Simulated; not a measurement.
# Pt2Na4O4, PBE: a self-consistent calculation at fixed positions

Program: an electronic-structure code (development build), plane waves with its own PAW datasets. The cell is a known structure type with other elements put in, then strained and with its atoms displaced. It was generated, and needn't be a real material.

## Input

Lengths are in Å, energies in eV and positions fractional. Keys for the starting density, mixing and convergence are left out.

```yaml
crystal:
  lattice:
    - [2.917069, 0.045078, 0.020129]
    - [1.37749, -5.355931, 0.001666]
    - [-0.059101, -0.013716, -8.728722]
  atoms:
    - { symbol: Pt, position: [0.049998, 0.802728, 0.981775] }
    - { symbol: Pt, position: [0.921686, 0.250763, 0.52448] }
    - { symbol: Na, position: [0.428518, 0.191731, 0.162943] }
    - { symbol: Na, position: [0.577807, 0.787634, 0.673054] }
    - { symbol: Na, position: [0.116784, 0.73606, 0.319222] }
    - { symbol: Na, position: [0.885892, 0.303568, 0.826522] }
    - { symbol: O, position: [0.539287, 0.038499, 0.444916] }
    - { symbol: O, position: [0.461028, 0.973083, 0.921874] }
    - { symbol: O, position: [0.33346, 0.450455, 0.621181] }
    - { symbol: O, position: [0.733981, 0.542859, 0.092472] }
kpoints:
  mp_grid: { grid: [6, 4, 2], shift: [0.0, 0.0, 0.0] }
magnetization:
  spin_polarized: false
scf:
  occupations: { method: fermi_dirac }
  lower_state_search: "off"
hamiltonian:
  pseudopotentials: { kind: paw }
  xc: pbe
basis:
  ecutwfc: 420
```

## Result

- Free energy: -33259.4434 eV per cell, -3325.9443 eV per atom (its zero depends on the PAW datasets)
- Energy extrapolated to zero smearing: -33259.4430 eV per cell
- Valence electrons: 96
- k-points at the start of the run: 28
- Spin: not polarised

Electrons near each atom are the smooth valence density's integral over a sphere (radii in Å: Pt 1.40, Na 1.40, O 0.95). The spheres may overlap, only waves up to 11 Å⁻¹ are summed, and the values aren't ionic charges.

| Atom | Electrons |
|---|---|
| Pt 1 | 17.87 |
| Pt 2 | 17.56 |
| Na 3 | 8.35 |
| Na 4 | 8.47 |
| Na 5 | 8.31 |
| Na 6 | 8.45 |
| O 7 | 5.73 |
| O 8 | 5.99 |
| O 9 | 5.72 |
| O 10 | 5.56 |

Long-wave Fourier components of the smooth valence density, as the integral over the cell of the density times exp(-iG·r), in electrons:

| h k l | d, Å | Re | Im |
|---|---|---|---|
| 0 0 1 | 8.728 | 1.21 | 6.19 |
| 0 1 0 | 5.377 | 6.33 | -0.77 |
| 0 1 1 | 4.583 | 5.77 | 16.3 |
| 0 1 -1 | 4.572 | 1.05 | 19.8 |
| 0 0 2 | 4.364 | 19.2 | -4.52 |
| 0 1 2 | 3.393 | 1.04 | 8.69 |
| 0 1 -2 | 3.384 | 14.0 | -12.7 |
| 0 0 3 | 2.909 | 0.56 | 7.25 |
| 1 0 0 | 2.836 | 6.10 | 2.38 |
| 1 1 0 | 2.793 | 0.69 | -1.82 |
| 1 0 -1 | 2.708 | 9.28 | -3.09 |
| 0 2 0 | 2.688 | -24.2 | 7.29 |
| 1 0 1 | 2.686 | -5.23 | -1.97 |
| 1 1 -1 | 2.670 | -15.3 | 5.61 |

This state isn't known to be the ground state.
